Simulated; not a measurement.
# Co2LiO6Ag3, RPBE: a self-consistent calculation at fixed positions

Program: an electronic-structure code (development build), plane waves with its own PAW datasets. The cell is a known structure type with other elements put in, at an estimated volume. It was generated, and needn't be a real material.

## Input

Lengths are in Å, energies in eV and positions fractional. Keys for the starting density, mixing and convergence are left out.

```yaml
crystal:
  lattice:
    - [2.61265406, 4.51728849, 0.0]
    - [2.61265406, -4.51728849, 0.0]
    - [1.76767966, 0.0, -6.2819989]
  atoms:
    - { symbol: Co, position: [0.3337, 0.6663, 0.0] }
    - { symbol: Co, position: [0.6663, 0.3337, 0.0] }
    - { symbol: Li, position: [0.0, 0.0, 0.0] }
    - { symbol: O, position: [0.39, 0.39, 0.848] }
    - { symbol: O, position: [0.61, 0.61, 0.152] }
    - { symbol: O, position: [0.7214, 0.0746, 0.836] }
    - { symbol: O, position: [0.9254, 0.2786, 0.164] }
    - { symbol: O, position: [0.2786, 0.9254, 0.164] }
    - { symbol: O, position: [0.0746, 0.7214, 0.836] }
    - { symbol: Ag, position: [0.8234, 0.1766, 0.5] }
    - { symbol: Ag, position: [0.1766, 0.8234, 0.5] }
    - { symbol: Ag, position: [0.5, 0.5, 0.5] }
kpoints:
  mp_grid: { grid: [4, 4, 3], shift: [0.5, 0.5, 0.5] }
magnetization:
  spin_polarized: false
scf:
  occupations: { method: fermi_dirac, width: 0.0171 }
  lower_state_search: "off"
hamiltonian:
  pseudopotentials: { kind: paw }
  xc: rpbe
basis:
  ecutwfc: 420
```

## Result

- Free energy: -36672.0581 eV per cell, -3056.0048 eV per atom (its zero depends on the PAW datasets)
- Energy extrapolated to zero smearing: -36672.0472 eV per cell
- Valence electrons: 130
- k-points at the start of the run: 16
- Spin: not polarised

Electrons near each atom are the smooth valence density's integral over a sphere (radii in Å: Co 1.39, Li 1.40, O 0.95, Ag 1.40). The spheres may overlap, only waves up to 11 Å⁻¹ are summed, and the values aren't ionic charges.

| Atom | Electrons |
|---|---|
| Co 1 | 17.15 |
| Co 2 | 17.15 |
| Li 3 | 3.61 |
| O 4 | 5.56 |
| O 5 | 5.56 |
| O 6 | 5.57 |
| O 7 | 5.57 |
| O 8 | 5.57 |
| O 9 | 5.57 |
| Ag 10 | 18.07 |
| Ag 11 | 18.07 |
| Ag 12 | 18.00 |

Long-wave Fourier components of the smooth valence density, as its integral over the cell times exp(-iG·r), in electrons:

| h k l | d, Å | Re | Im |
|---|---|---|---|
| 0 0 1 | 6.282 | 0.70 | 0.00 |
| 1 -1 0 | 4.517 | -17.5 | 0.00 |
| 0 1 0 | 4.395 | -14.4 | 0.00 |
| 1 0 0 | 4.395 | -14.4 | 0.00 |
| 1 0 1 | 4.083 | -10.3 | 0.00 |
| 0 1 1 | 4.083 | -10.3 | 0.00 |
| 1 -1 1 | 3.667 | -8.73 | 0.00 |
| 1 -1 -1 | 3.667 | -8.73 | 0.00 |
| 0 1 -1 | 3.257 | -10.8 | 0.00 |
| 1 0 -1 | 3.257 | -10.8 | 0.00 |
| 0 0 2 | 3.141 | 54.7 | 0.00 |
| 0 1 2 | 2.901 | -11.3 | 0.00 |
| 1 0 2 | 2.901 | -11.3 | 0.00 |
| 1 1 1 | 2.589 | -25.0 | 0.00 |

This state isn't known to be the ground state.
